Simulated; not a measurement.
# O2Y2Se, HSE06: a self-consistent calculation at fixed positions

Program: an electronic-structure code (development build), plane waves with its own PAW datasets. The cell is a known structure type with other elements put in, at an estimated volume. It was generated, and needn't be a real material.

## Input

Lengths are in Å, energies in eV and positions fractional. Keys for the starting density, mixing and convergence are left out.

```yaml
crystal:
  lattice:
    - [3.886717, 0.0, 0.0]
    - [-1.943359, 3.365998, 0.0]
    - [0.0, 0.0, 6.911428]
  atoms:
    - { symbol: O, position: [0.3333, 0.6667, 0.62] }
    - { symbol: O, position: [0.6667, 0.3333, 0.38] }
    - { symbol: "Y", position: [0.3333, 0.6667, 0.29] }
    - { symbol: "Y", position: [0.6667, 0.3333, 0.71] }
    - { symbol: Se, position: [0.0, 0.0, 0.0] }
kpoints:
  mp_grid: { grid: [3, 3, 2], shift: [0, 0, 0] }
magnetization:
  spin_polarized: false
scf:
  occupations: { method: fermi_dirac }
hamiltonian:
  pseudopotentials: { kind: paw }
  xc: hse06
basis:
  ecutwfc: 420
```

## Result

The hybrid ran on the mesh above. Its free energy and density were then corrected to a 5×5×3 mesh, by adding the change that a PBE run showed between the two meshes.

- Free energy: -14318.3874 eV per cell, -2863.6775 eV per atom (its zero depends on the PAW datasets)
- Valence electrons: 50
- k-points at the start of the run: 8
- Spin: not polarised

Electrons near each atom are the smooth valence density's integral over a sphere (radii in Å: O 0.95, Y 1.40, Se 1.40). The spheres may overlap, only waves up to 11 Å⁻¹ are summed, and the values aren't ionic charges.

| Atom | Electrons |
|---|---|
| O 1 | 5.73 |
| O 2 | 5.73 |
| Y 3 | 8.84 |
| Y 4 | 8.84 |
| Se 5 | 15.20 |

Long-wave Fourier components of the smooth valence density, as its integral over the cell times exp(-iG·r), in electrons:

| h k l | d, Å | Re | Im |
|---|---|---|---|
| 0 0 1 | 6.911 | 1.88 | 0.00 |
| 0 0 2 | 3.456 | 2.04 | 0.00 |
| 0 1 0 | 3.366 | 0.87 | 0.00 |
| 1 0 0 | 3.366 | 0.87 | 0.00 |
| 1 -1 0 | 3.366 | 0.86 | 0.00 |
| 0 1 1 | 3.026 | 19.1 | 0.00 |
| 0 1 -1 | 3.026 | 12.4 | 0.00 |
| 1 0 1 | 3.026 | 12.4 | 0.00 |
| 1 0 -1 | 3.026 | 19.1 | 0.00 |
| 1 -1 1 | 3.026 | 19.1 | 0.00 |
| 1 -1 -1 | 3.026 | 12.4 | 0.00 |
| 0 1 2 | 2.411 | 15.8 | 0.00 |
| 0 1 -2 | 2.411 | 9.15 | 0.00 |
| 1 0 2 | 2.411 | 9.15 | 0.00 |

This state isn't known to be the ground state.
